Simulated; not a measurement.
# Sr4Sb2Hg4Pt2, PBE: a self-consistent calculation at fixed positions

Program: an electronic-structure code (development build), plane waves with its own PAW datasets. The cell is a stack of two films. It was generated, and needn't be a real material.

## Input

Lengths are in Å, energies in eV and positions fractional. Keys for the starting density, mixing and convergence are left out.

```yaml
crystal:
  lattice:
    - [4.948316, -0.009946, 0.045674]
    - [-0.009946, 4.998868, -0.04174]
    - [0.147532, -0.134826, 16.261201]
  atoms:
    - { symbol: Sr, position: [0.905129, 0.559906, 0.308433] }
    - { symbol: Sr, position: [0.442905, 0.088242, 0.301319] }
    - { symbol: Sr, position: [0.907028, 0.065952, 0.494494] }
    - { symbol: Sr, position: [0.914393, 0.027997, 0.08883] }
    - { symbol: Sb, position: [0.451503, 0.57766, 0.138032] }
    - { symbol: Sb, position: [0.417542, 0.596213, 0.456169] }
    - { symbol: Hg, position: [0.203405, 0.757685, 0.764022] }
    - { symbol: Hg, position: [0.181722, 0.76729, 0.929954] }
    - { symbol: Hg, position: [0.665864, 0.238384, 0.748858] }
    - { symbol: Hg, position: [0.696008, 0.23935, 0.914583] }
    - { symbol: Pt, position: [0.136568, 0.282187, 0.659887] }
    - { symbol: Pt, position: [0.166423, 0.258506, 0.835749] }
kpoints:
  mp_grid: { grid: [4, 4, 2], shift: [0.5, 0.0, 0.0] }
magnetization:
  spin_polarized: false
scf:
  occupations: { method: fermi_dirac, width: 0.1205 }
  lower_state_search: "off"
hamiltonian:
  pseudopotentials: { kind: paw }
  xc: pbe
basis:
  ecutwfc: 420
```

## Result

- Free energy: -107448.1254 eV per cell, -8954.0105 eV per atom (its zero depends on the PAW datasets)
- Energy extrapolated to zero smearing: -107447.9639 eV per cell
- Valence electrons: 186
- k-points at the start of the run: 16
- Spin: not polarised

Electrons near each atom are the smooth valence density's integral over a sphere (radii in Å: Sr 1.40, Sb 1.40, Hg 1.40, Pt 1.40). The spheres may overlap, only waves up to 11 Å⁻¹ are summed, and the values aren't ionic charges.

| Atom | Electrons |
|---|---|
| Sr 1 | 8.06 |
| Sr 2 | 8.06 |
| Sr 3 | 7.99 |
| Sr 4 | 7.99 |
| Sb 5 | 13.07 |
| Sb 6 | 13.11 |
| Hg 7 | 18.60 |
| Hg 8 | 18.58 |
| Hg 9 | 18.59 |
| Hg 10 | 18.62 |
| Pt 11 | 16.75 |
| Pt 12 | 16.94 |

Long-wave Fourier components of the smooth valence density, as its integral over the cell times exp(-iG·r), in electrons:

| h k l | d, Å | Re | Im |
|---|---|---|---|
| 0 0 1 | 16.258 | 23.2 | 48.9 |
| 0 0 2 | 8.129 | -22.6 | 30.6 |
| 0 0 3 | 5.419 | -15.2 | -13.5 |
| 0 1 0 | 4.998 | -6.86 | -22.0 |
| 1 0 0 | 4.948 | 3.99 | -25.9 |
| 0 1 -1 | 4.800 | -24.2 | -6.02 |
| 1 0 1 | 4.758 | 21.6 | 19.7 |
| 0 1 1 | 4.755 | 36.7 | 9.01 |
| 1 0 -1 | 4.709 | -16.6 | -20.3 |
| 0 1 -2 | 4.290 | 3.38 | 14.3 |
| 1 0 2 | 4.261 | 3.01 | 9.34 |
| 0 1 2 | 4.227 | 3.71 | 20.7 |
| 1 0 -2 | 4.192 | -3.26 | 8.88 |
| 0 0 4 | 4.064 | 1.26 | 19.6 |

This state isn't known to be the ground state.
